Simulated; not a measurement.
# Mo2Nb2N2, HSE06: a self-consistent calculation at fixed positions

Program: an electronic-structure code (development build), plane waves with its own PAW datasets. The cell is a known structure type with other elements put in, then strained and with its atoms displaced. It was generated, and needn't be a real material.

## Input

Lengths are in Å, energies in eV and positions fractional. Keys for the starting density, mixing and convergence are left out.

```yaml
crystal:
  lattice:
    - [3.056533, -0.060262, 0.053542]
    - [-0.060262, 3.118983, -0.034421]
    - [0.135548, -0.087141, 7.690521]
  atoms:
    - { symbol: Mo, position: [0.010243, 0.498255, 0.894606] }
    - { symbol: Mo, position: [0.530927, 0.010621, 0.106536] }
    - { symbol: Nb, position: [0.010865, 0.49625, 0.327976] }
    - { symbol: Nb, position: [0.507894, 0.972879, 0.672011] }
    - { symbol: "N", position: [0.020341, 0.517762, 0.610971] }
    - { symbol: "N", position: [0.501592, 0.966937, 0.37813] }
kpoints:
  mp_grid: { grid: [4, 4, 2], shift: [0, 0, 0] }
magnetization:
  spin_polarized: false
scf:
  occupations: { method: fermi_dirac }
hamiltonian:
  pseudopotentials: { kind: paw }
  xc: hse06
basis:
  ecutwfc: 420
```

## Result

The hybrid ran on the mesh above. Its free energy and density were then corrected to a 6×6×3 mesh, by adding the change that a PBE run showed between the two meshes.

- Free energy: -19796.4450 eV per cell, -3299.4075 eV per atom (its zero depends on the PAW datasets)
- Valence electrons: 64
- k-points at the start of the run: 20
- Spin: not polarised

Electrons near each atom are the smooth valence density's integral over a sphere (radii in Å: Mo 1.40, Nb 1.40, N 1.02). The spheres may overlap, only waves up to 11 Å⁻¹ are summed, and the values aren't ionic charges.

| Atom | Electrons |
|---|---|
| Mo 1 | 12.98 |
| Mo 2 | 13.04 |
| Nb 3 | 11.73 |
| Nb 4 | 11.67 |
| N 5 | 5.09 |
| N 6 | 5.11 |

Long-wave Fourier components of the smooth valence density, as its integral over the cell times exp(-iG·r), in electrons:

| h k l | d, Å | Re | Im |
|---|---|---|---|
| 0 0 1 | 7.686 | 2.10 | -0.31 |
| 0 0 2 | 3.843 | -4.05 | 0.03 |
| 0 1 0 | 3.117 | -0.18 | 1.56 |
| 1 0 0 | 3.053 | 0.10 | 0.46 |
| 0 1 -1 | 2.910 | 1.35 | 0.37 |
| 1 0 1 | 2.872 | 0.79 | 3.06 |
| 0 1 1 | 2.867 | -0.95 | -3.75 |
| 1 0 -1 | 2.805 | -0.78 | -0.86 |
| 0 0 3 | 2.562 | 8.84 | 0.40 |
| 0 1 -2 | 2.446 | -0.65 | 14.1 |
| 1 0 2 | 2.432 | 2.10 | 14.5 |
| 0 1 2 | 2.396 | -0.20 | -14.5 |
| 1 0 -2 | 2.352 | -1.06 | -13.4 |
| 1 -1 0 | 2.224 | -24.0 | 3.01 |

This state isn't known to be the ground state.
